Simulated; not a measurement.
# ZnPtC6N6, r2SCAN: a self-consistent calculation at fixed positions

Program: an electronic-structure code (development build), plane waves with its own PAW datasets. The cell is strained, with displaced atoms. It was generated, and needn't be a real material.

## Input

Lengths are in Å, energies in eV and positions fractional. Keys for the starting density, mixing and convergence are left out.

```yaml
crystal:
  lattice:
    - [-0.01118266, 5.36455524, 5.33229554]
    - [5.3436927, -0.0193234, 5.34043628]
    - [5.30866271, 5.33766599, 0.01570659]
  atoms:
    - { symbol: Zn, position: [0.49529548, 0.49814546, 0.49573235] }
    - { symbol: Pt, position: [0.00056456, 0.99593356, 0.00504336] }
    - { symbol: C, position: [0.18116383, 0.18905633, 0.81067147] }
    - { symbol: C, position: [0.79277947, 0.822507, 0.19835322] }
    - { symbol: C, position: [0.8038173, 0.18854002, 0.1973946] }
    - { symbol: C, position: [0.1835387, 0.81637718, 0.81790072] }
    - { symbol: C, position: [0.18196771, 0.80308145, 0.19794961] }
    - { symbol: C, position: [0.80787392, 0.19675108, 0.80707183] }
    - { symbol: "N", position: [0.28768465, 0.28843948, 0.71876465] }
    - { symbol: "N", position: [0.71591495, 0.69623889, 0.30136645] }
    - { symbol: "N", position: [0.70650088, 0.29701009, 0.29967428] }
    - { symbol: "N", position: [0.29009935, 0.70388104, 0.70900064] }
    - { symbol: "N", position: [0.30498572, 0.70391837, 0.29001941] }
    - { symbol: "N", position: [0.70229143, 0.29995615, 0.71528476] }
kpoints:
  mp_grid: { grid: [3, 3, 3], shift: [0.0, 0.0, 0.5] }
magnetization:
  spin_polarized: false
scf:
  occupations: { method: cold, width: 0.2191 }
  lower_state_search: "off"
hamiltonian:
  pseudopotentials: { kind: paw }
  xc: r2scan
basis:
  ecutwfc: 500
```

## Result

- Free energy: -19675.7756 eV per cell, -1405.4125 eV per atom (its zero depends on the PAW datasets)
- Energy extrapolated to zero smearing: -19675.7756 eV per cell
- Valence electrons: 84
- k-points at the start of the run: 14
- Spin: not polarised

Electrons near each atom are the smooth valence density's integral over a sphere (radii in Å: Zn 1.40, Pt 1.40, C 1.06, N 1.02). The spheres may overlap, only waves up to 11 Å⁻¹ are summed, and the values aren't ionic charges.

| Atom | Electrons |
|---|---|
| Zn 1 | 11.14 |
| Pt 2 | 17.77 |
| C 3 | 4.94 |
| C 4 | 4.91 |
| C 5 | 4.78 |
| C 6 | 4.64 |
| C 7 | 4.66 |
| C 8 | 5.04 |
| N 9 | 5.48 |
| N 10 | 5.48 |
| N 11 | 5.42 |
| N 12 | 5.26 |
| N 13 | 5.33 |
| N 14 | 5.58 |

Long-wave Fourier components of the smooth valence density, as its integral over the cell times exp(-iG·r), in electrons:

| h k l | d, Å | Re | Im |
|---|---|---|---|
| 0 1 0 | 6.191 | 4.61 | 0.04 |
| 1 0 0 | 6.178 | 5.07 | 0.09 |
| 1 1 1 | 6.161 | 5.58 | -0.56 |
| 0 0 1 | 6.137 | 5.03 | -0.71 |
| 1 0 1 | 5.361 | 43.8 | -0.26 |
| 0 1 1 | 5.332 | 44.0 | -0.10 |
| 1 1 0 | 5.329 | 43.6 | 0.37 |
| 1 -1 0 | 3.797 | 14.3 | -0.41 |
| 2 1 1 | 3.782 | 14.0 | 0.94 |
| 1 2 1 | 3.777 | 14.7 | 0.74 |
| 0 1 -1 | 3.776 | 13.7 | 0.14 |
| 1 1 2 | 3.764 | 14.0 | 0.63 |
| 1 0 -1 | 3.760 | 13.5 | -0.82 |
| 1 -1 1 | 3.237 | 3.65 | -0.82 |

This state isn't known to be the ground state.
